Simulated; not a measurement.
# NiCr2Se4, LDA: a self-consistent calculation at fixed positions

Program: an electronic-structure code (development build), plane waves with its own PAW datasets. The cell is a known structure type with other elements put in, then strained and with its atoms displaced. It was generated, and needn't be a real material.

## Input

Lengths are in Å, energies in eV and positions fractional. Keys for the starting density, mixing and convergence are left out.

```yaml
crystal:
  lattice:
    - [-0.026713, 3.629484, 0.041132]
    - [6.17246, -0.046396, -0.123177]
    - [-2.878037, 1.770164, -5.549478]
  atoms:
    - { symbol: Ni, position: [0.45675, 0.525582, 0.025653], spin: 2, spin_axis: [-0.36521, -0.52828, -0.76651] }
    - { symbol: Cr, position: [0.231311, 0.753331, 0.518623], spin: 3, spin_axis: [-0.25003, 0.95795, -0.14075] }
    - { symbol: Cr, position: [0.770133, 0.247085, 0.516968], spin: 3, spin_axis: [-0.02645, 0.13682, 0.99024] }
    - { symbol: Se, position: [0.919828, 0.475591, 0.245351] }
    - { symbol: Se, position: [0.099947, 0.520885, 0.739483] }
    - { symbol: Se, position: [0.385492, 0.914843, 0.231121] }
    - { symbol: Se, position: [0.554663, 0.078344, 0.781179] }
kpoints:
  mp_grid: { grid: [5, 3, 3], shift: [0.0, 0.0, 0.0] }
magnetization:
  noncollinear: true
  spin_orbit: false
scf:
  occupations: { method: fermi_dirac }
hamiltonian:
  pseudopotentials: { kind: paw }
  xc: lda
basis:
  ecutwfc: 420
```

## Result

- Free energy: -33953.7069 eV per cell, -4850.5296 eV per atom (its zero depends on the PAW datasets)
- Energy extrapolated to zero smearing: -33953.6344 eV per cell
- Valence electrons: 110
- k-points at the start of the run: 45
- Spin: spinor wavefunctions
- Total spin moment of the cell: about (-0.9, 3.9, 2.9) μB

Electrons near each atom are the smooth valence density's integral over a sphere (radii in Å: Ni 1.38, Cr 1.40, Se 1.40). The spheres may overlap, only waves up to 11 Å⁻¹ are summed, and the values aren't ionic charges. The spin moments are the program's own, under a smooth weight round each atom that overlaps its neighbours', so an atom can show some of a neighbour's spin and they needn't add up to the total.

| Atom | Electrons | Spin moment (x, y, z), μB |
|---|---|---|
| Ni 1 | 18.14 | 0.03, -0.13, -0.10 |
| Cr 2 | 13.45 | -0.46, 1.91, 1.42 |
| Cr 3 | 13.44 | -0.45, 1.88, 1.40 |
| Se 4 | 15.26 | 0.01, -0.03, -0.02 |
| Se 5 | 15.28 | 0.00, 0.00, 0.00 |
| Se 6 | 15.19 | 0.01, -0.05, -0.04 |
| Se 7 | 15.11 | 0.01, -0.04, -0.03 |

Long-wave Fourier components of the smooth valence density, as its integral over the cell times exp(-iG·r), in electrons:

| h k l | d, Å | Re | Im |
|---|---|---|---|
| 0 0 1 | 5.625 | -4.20 | -0.12 |
| 0 1 0 | 5.544 | -19.0 | 2.85 |
| 0 1 -1 | 5.275 | -21.8 | -0.80 |
| 1 0 0 | 3.477 | -11.5 | -8.97 |
| 1 0 1 | 3.430 | -19.3 | -3.71 |
| 0 1 1 | 3.291 | -2.37 | 4.13 |
| 1 -1 1 | 3.146 | 19.7 | 1.25 |
| 0 1 -2 | 3.123 | -13.3 | -6.18 |
| 1 1 0 | 3.108 | 5.06 | -0.02 |
| 0 2 -1 | 3.081 | 9.05 | -1.34 |
| 0 0 2 | 2.812 | -10.5 | -8.70 |
| 1 -1 0 | 2.806 | -45.3 | 3.57 |
| 0 2 0 | 2.772 | 25.1 | -3.22 |
| 1 1 1 | 2.732 | -36.0 | -1.78 |

This state isn't known to be the ground state.
